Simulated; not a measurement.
# O4IPrBi2, PBE: a self-consistent calculation at fixed positions

Program: an electronic-structure code (development build), plane waves with its own PAW datasets. The cell is strained, with displaced atoms. It was generated, and needn't be a real material.

## Input

Lengths are in Å, energies in eV and positions fractional. Keys for the starting density, mixing and convergence are left out.

```yaml
crystal:
  lattice:
    - [3.963063, -0.053671, 0.01937]
    - [-0.053671, 4.01776, 0.015911]
    - [0.046944, 0.03856, 9.654083]
  atoms:
    - { symbol: O, position: [0.495115, 0.008102, 0.848066] }
    - { symbol: O, position: [0.010423, 0.499752, 0.849311] }
    - { symbol: O, position: [0.500199, 0.004103, 0.150921] }
    - { symbol: O, position: [0.000616, 0.493316, 0.149679] }
    - { symbol: I, position: [0.999743, 0.01054, 0.498346] }
    - { symbol: Pr, position: [0.001896, 0.001349, 0.000658] }
    - { symbol: Bi, position: [0.516873, 0.507663, 0.736142] }
    - { symbol: Bi, position: [0.498289, 0.50805, 0.260284] }
kpoints:
  mp_grid: { grid: [5, 5, 2], shift: [0.0, 0.0, 0.5] }
magnetization:
  spin_polarized: false
scf:
  occupations: { method: fermi_dirac }
  lower_state_search: "off"
hamiltonian:
  pseudopotentials: { kind: paw }
  xc: pbe
basis:
  ecutwfc: 420
```

## Result

- Free energy: -41514.6289 eV per cell, -5189.3286 eV per atom (its zero depends on the PAW datasets)
- Energy extrapolated to zero smearing: -41514.3805 eV per cell
- Valence electrons: 84
- k-points at the start of the run: 25
- Spin: not polarised

Electrons near each atom are the smooth valence density's integral over a sphere (radii in Å: O 0.95, I 1.40, Pr 1.40, Bi 1.40). The spheres may overlap, only waves up to 11 Å⁻¹ are summed, and the values aren't ionic charges.

| Atom | Electrons |
|---|---|
| O 1 | 5.65 |
| O 2 | 5.66 |
| O 3 | 5.67 |
| O 4 | 5.67 |
| I 5 | 15.12 |
| Pr 6 | 10.40 |
| Bi 7 | 12.68 |
| Bi 8 | 12.70 |

Long-wave Fourier components of the smooth valence density, as the integral over the cell of the density times exp(-iG·r), in electrons:

| h k l | d, Å | Re | Im |
|---|---|---|---|
| 0 0 1 | 9.653 | 7.30 | -0.19 |
| 0 0 2 | 4.827 | -6.41 | -0.32 |
| 0 1 0 | 4.017 | 0.34 | -0.53 |
| 1 0 0 | 3.962 | 0.38 | 0.36 |
| 0 1 1 | 3.719 | -3.18 | 0.16 |
| 0 1 -1 | 3.698 | -3.07 | 0.44 |
| 1 0 1 | 3.678 | -3.74 | -0.57 |
| 1 0 -1 | 3.652 | -2.34 | -0.39 |
| 0 0 3 | 3.218 | -18.8 | -0.45 |
| 0 1 2 | 3.100 | 32.1 | -0.83 |
| 1 0 2 | 3.077 | 32.7 | -0.14 |
| 0 1 -2 | 3.075 | 31.9 | -1.85 |
| 1 0 -2 | 3.048 | 31.3 | -1.15 |
| 1 -1 0 | 2.859 | 12.2 | 0.70 |

This state isn't known to be the ground state. Spin polarisation was switched off, and a magnetic state may lie much lower.
